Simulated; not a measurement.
# Co4Ge8Y4, r2SCAN: a self-consistent calculation at fixed positions

Program: an electronic-structure code (development build), plane waves with its own PAW datasets. The cell is a known structure type with other elements put in, then strained and with its atoms displaced. It was generated, and needn't be a real material.

## Input

Lengths are in Å, energies in eV and positions fractional. Keys for the starting density, mixing and convergence are left out.

```yaml
crystal:
  lattice:
    - [-0.042523, -0.033058, 8.79113]
    - [4.257565, 0.000254, -0.020553]
    - [2.150521, 8.007609, -4.435746]
  atoms:
    - { symbol: Co, position: [0.399793, 0.35727, 0.29078] }
    - { symbol: Co, position: [0.101529, 0.648131, 0.714333] }
    - { symbol: Co, position: [0.601203, 0.648491, 0.709441] }
    - { symbol: Co, position: [0.892171, 0.357006, 0.286435] }
    - { symbol: Ge, position: [0.647039, 0.19856, 0.595943] }
    - { symbol: Ge, position: [0.048047, 0.803961, 0.400955] }
    - { symbol: Ge, position: [0.353492, 0.797832, 0.402699] }
    - { symbol: Ge, position: [0.947643, 0.207377, 0.596868] }
    - { symbol: Ge, position: [0.572693, 0.429333, 0.152178] }
    - { symbol: Ge, position: [0.433701, 0.585699, 0.851519] }
    - { symbol: "Y", position: [0.255585, 0.001136, 0.998082] }
    - { symbol: "Y", position: [0.748071, 0.00219, 0.003985] }
    - { symbol: Ge, position: [0.074917, 0.414686, 0.151034] }
    - { symbol: Ge, position: [0.920959, 0.57115, 0.84998] }
    - { symbol: "Y", position: [0.712947, 0.790021, 0.424387] }
    - { symbol: "Y", position: [0.284191, 0.214542, 0.573394] }
kpoints:
  mp_grid: { grid: [3, 5, 3], shift: [0.0, 0.0, 0.5] }
magnetization:
  spin_polarized: false
scf:
  occupations: { method: fermi_dirac, width: 0.0342 }
  lower_state_search: "off"
hamiltonian:
  pseudopotentials: { kind: paw }
  xc: r2scan
basis:
  ecutwfc: 500
```

## Result

- Free energy: -70396.7002 eV per cell, -4399.7938 eV per atom (its zero depends on the PAW datasets)
- Energy extrapolated to zero smearing: -70396.6847 eV per cell
- Valence electrons: 224
- k-points at the start of the run: 23
- Spin: not polarised

Electrons near each atom are the smooth valence density's integral over a sphere (radii in Å: Co 1.39, Ge 1.40, Y 1.40). The spheres may overlap, only waves up to 11 Å⁻¹ are summed, and the values aren't ionic charges.

| Atom | Electrons |
|---|---|
| Co 1 | 16.86 |
| Co 2 | 16.78 |
| Co 3 | 16.86 |
| Co 4 | 16.82 |
| Ge 5 | 13.14 |
| Ge 6 | 13.13 |
| Ge 7 | 13.13 |
| Ge 8 | 13.15 |
| Ge 9 | 13.20 |
| Ge 10 | 13.17 |
| Y 11 | 8.73 |
| Y 12 | 8.76 |
| Ge 13 | 13.02 |
| Ge 14 | 13.03 |
| Y 15 | 8.95 |
| Y 16 | 8.93 |

Long-wave Fourier components of the smooth valence density, as its integral over the cell times exp(-iG·r), in electrons:

| h k l | d, Å | Re | Im |
|---|---|---|---|
| 0 0 1 | 7.991 | -25.8 | -0.69 |
| 1 0 -1 | 7.727 | 4.40 | -0.31 |
| 1 0 0 | 7.678 | 3.28 | 1.70 |
| 1 0 -2 | 4.571 | -12.6 | -0.09 |
| 1 0 1 | 4.541 | -11.3 | 0.14 |
| 2 0 -1 | 4.395 | -27.5 | -0.75 |
| 0 1 1 | 4.114 | -45.8 | 0.67 |
| 0 1 0 | 4.114 | -44.0 | 0.32 |
| 0 0 2 | 3.995 | -27.6 | 0.48 |
| 2 0 -2 | 3.863 | 22.3 | 0.24 |
| 1 -1 -1 | 3.846 | 11.7 | 1.56 |
| 2 0 0 | 3.839 | 28.5 | 0.58 |
| 1 1 0 | 3.817 | 12.3 | -2.82 |
| 1 -1 -2 | 3.470 | -10.7 | 0.99 |

This state isn't known to be the ground state.
